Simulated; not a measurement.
# O5NdCo2, PBE: a self-consistent calculation at fixed positions

Program: an electronic-structure code (development build), plane waves with its own PAW datasets. The cell is a crystal's, with a point defect. It was generated, and needn't be a real material.

## Input

Lengths are in Å, energies in eV and positions fractional. Keys for the starting density, mixing and convergence are left out.

```yaml
crystal:
  lattice:
    - [4.048497, 0.010169, 0.017687]
    - [0.01009, 4.048441, 0.059129]
    - [0.033637, 0.113324, 7.795568]
  atoms:
    - { symbol: O, position: [0.95219, 0.961725, 0.5069] }
    - { symbol: O, position: [0.537348, 0.037656, 0.174079] }
    - { symbol: O, position: [0.477236, 0.001415, 0.794684] }
    - { symbol: O, position: [0.964227, 0.483849, 0.208021] }
    - { symbol: O, position: [0.016289, 0.506484, 0.799657] }
    - { symbol: Nd, position: [0.523074, 0.533516, 0.016332] }
    - { symbol: Co, position: [0.023925, 0.015627, 0.255703] }
    - { symbol: Co, position: [0.020946, 0.979788, 0.741652] }
kpoints:
  mp_grid: { grid: [5, 5, 3], shift: [0.0, 0.5, 0.5] }
magnetization:
  spin_polarized: false
scf:
  occupations: { method: fermi_dirac }
  lower_state_search: "off"
hamiltonian:
  pseudopotentials: { kind: paw }
  xc: pbe
basis:
  ecutwfc: 420
```

## Result

- Free energy: -20416.5287 eV per cell, -2552.0661 eV per atom (its zero depends on the PAW datasets)
- Energy extrapolated to zero smearing: -20416.1695 eV per cell
- Valence electrons: 78
- k-points at the start of the run: 38
- Spin: not polarised

Electrons near each atom are the smooth valence density's integral over a sphere (radii in Å: O 0.95, Nd 1.40, Co 1.39). The spheres may overlap, only waves up to 11 Å⁻¹ are summed, and the values aren't ionic charges.

| Atom | Electrons |
|---|---|
| O 1 | 5.42 |
| O 2 | 5.57 |
| O 3 | 5.50 |
| O 4 | 5.55 |
| O 5 | 5.50 |
| Nd 6 | 11.41 |
| Co 7 | 16.50 |
| Co 8 | 16.80 |

Long-wave Fourier components of the smooth valence density, as its integral over the cell times exp(-iG·r), in electrons:

| h k l | d, Å | Re | Im |
|---|---|---|---|
| 0 0 1 | 7.793 | 12.3 | -0.64 |
| 1 0 0 | 4.048 | 23.8 | -0.05 |
| 0 1 0 | 4.047 | 23.9 | 1.88 |
| 0 0 2 | 3.896 | -29.8 | -3.69 |
| 0 1 1 | 3.635 | -17.5 | 1.27 |
| 1 0 1 | 3.605 | -11.4 | 0.90 |
| 1 0 -1 | 3.580 | -17.4 | -0.24 |
| 0 1 -1 | 3.550 | -8.11 | -1.54 |
| 1 1 0 | 2.869 | 16.7 | -2.42 |
| 1 -1 0 | 2.855 | 16.9 | -4.03 |
| 0 1 2 | 2.849 | -25.1 | 1.73 |
| 1 0 2 | 2.820 | -24.5 | 6.92 |
| 1 0 -2 | 2.795 | -28.6 | 2.93 |
| 0 1 -2 | 2.767 | -23.5 | 3.70 |

This state isn't known to be the ground state.
